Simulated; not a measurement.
# S6P2Tl2, PBE: a self-consistent calculation at fixed positions

Program: an electronic-structure code (development build), plane waves with its own PAW datasets. The cell is strained, with displaced atoms. It was generated, and needn't be a real material.

## Input

Lengths are in Å, energies in eV and positions fractional. Keys for the starting density, mixing and convergence are left out.

```yaml
crystal:
  lattice:
    - [-0.006821, 6.852643, -0.000352]
    - [3.948653, -3.430477, 4.487219]
    - [3.936001, 3.422626, -4.482091]
  atoms:
    - { symbol: S, position: [0.526906, 0.328282, 0.294089] }
    - { symbol: S, position: [0.480838, 0.690982, 0.733761] }
    - { symbol: P, position: [0.336842, 0.320187, 0.668312] }
    - { symbol: P, position: [0.658632, 0.680865, 0.292407] }
    - { symbol: Tl, position: [0.023404, 0.743012, 0.762227] }
    - { symbol: Tl, position: [0.951839, 0.223426, 0.300169] }
    - { symbol: S, position: [0.485724, 0.2773, 0.793081] }
    - { symbol: S, position: [0.958528, 0.219566, 0.772443] }
    - { symbol: S, position: [0.536431, 0.767399, 0.201571] }
    - { symbol: S, position: [0.987952, 0.754845, 0.24774] }
kpoints:
  mp_grid: { grid: [4, 3, 3], shift: [0.0, 0.0, 0.5] }
magnetization:
  spin_polarized: false
scf:
  occupations: { method: cold, width: 0.0145 }
  lower_state_search: "off"
hamiltonian:
  pseudopotentials: { kind: paw }
  xc: pbe
basis:
  ecutwfc: 420
```

## Result

- Free energy: -29810.9073 eV per cell, -2981.0907 eV per atom (its zero depends on the PAW datasets)
- Energy extrapolated to zero smearing: -29810.9073 eV per cell
- Valence electrons: 72
- k-points at the start of the run: 19
- Spin: not polarised

Electrons near each atom are the smooth valence density's integral over a sphere (radii in Å: S 1.32, P 1.39, Tl 1.40). The spheres may overlap, only waves up to 11 Å⁻¹ are summed, and the values aren't ionic charges.

| Atom | Electrons |
|---|---|
| S 1 | 5.44 |
| S 2 | 5.28 |
| P 3 | 5.62 |
| P 4 | 6.18 |
| Tl 5 | 11.13 |
| Tl 6 | 11.13 |
| S 7 | 5.70 |
| S 8 | 5.30 |
| S 9 | 5.91 |
| S 10 | 5.50 |

Long-wave Fourier components of the smooth valence density, as the integral over the cell of the density times exp(-iG·r), in electrons:

| h k l | d, Å | Re | Im |
|---|---|---|---|
| 0 1 0 | 5.926 | -5.13 | 0.55 |
| 0 0 1 | 5.918 | -3.61 | 0.46 |
| 1 -1 1 | 5.446 | 8.84 | -3.83 |
| 1 0 0 | 5.445 | 7.30 | 3.96 |
| 1 -1 0 | 5.177 | 8.02 | 0.49 |
| 1 0 1 | 5.167 | 10.5 | 0.21 |
| 0 1 -1 | 4.484 | 5.87 | 6.31 |
| 0 1 1 | 3.942 | -3.71 | 2.31 |
| 2 -1 1 | 3.426 | 12.1 | -3.32 |
| 1 -2 1 | 3.391 | -0.80 | -0.42 |
| 1 0 -1 | 3.388 | -8.96 | -0.77 |
| 1 1 0 | 3.388 | 5.78 | 0.88 |
| 1 -1 2 | 3.385 | -2.67 | -0.13 |
| 1 -2 0 | 3.197 | -11.5 | 3.34 |

This state isn't known to be the ground state.
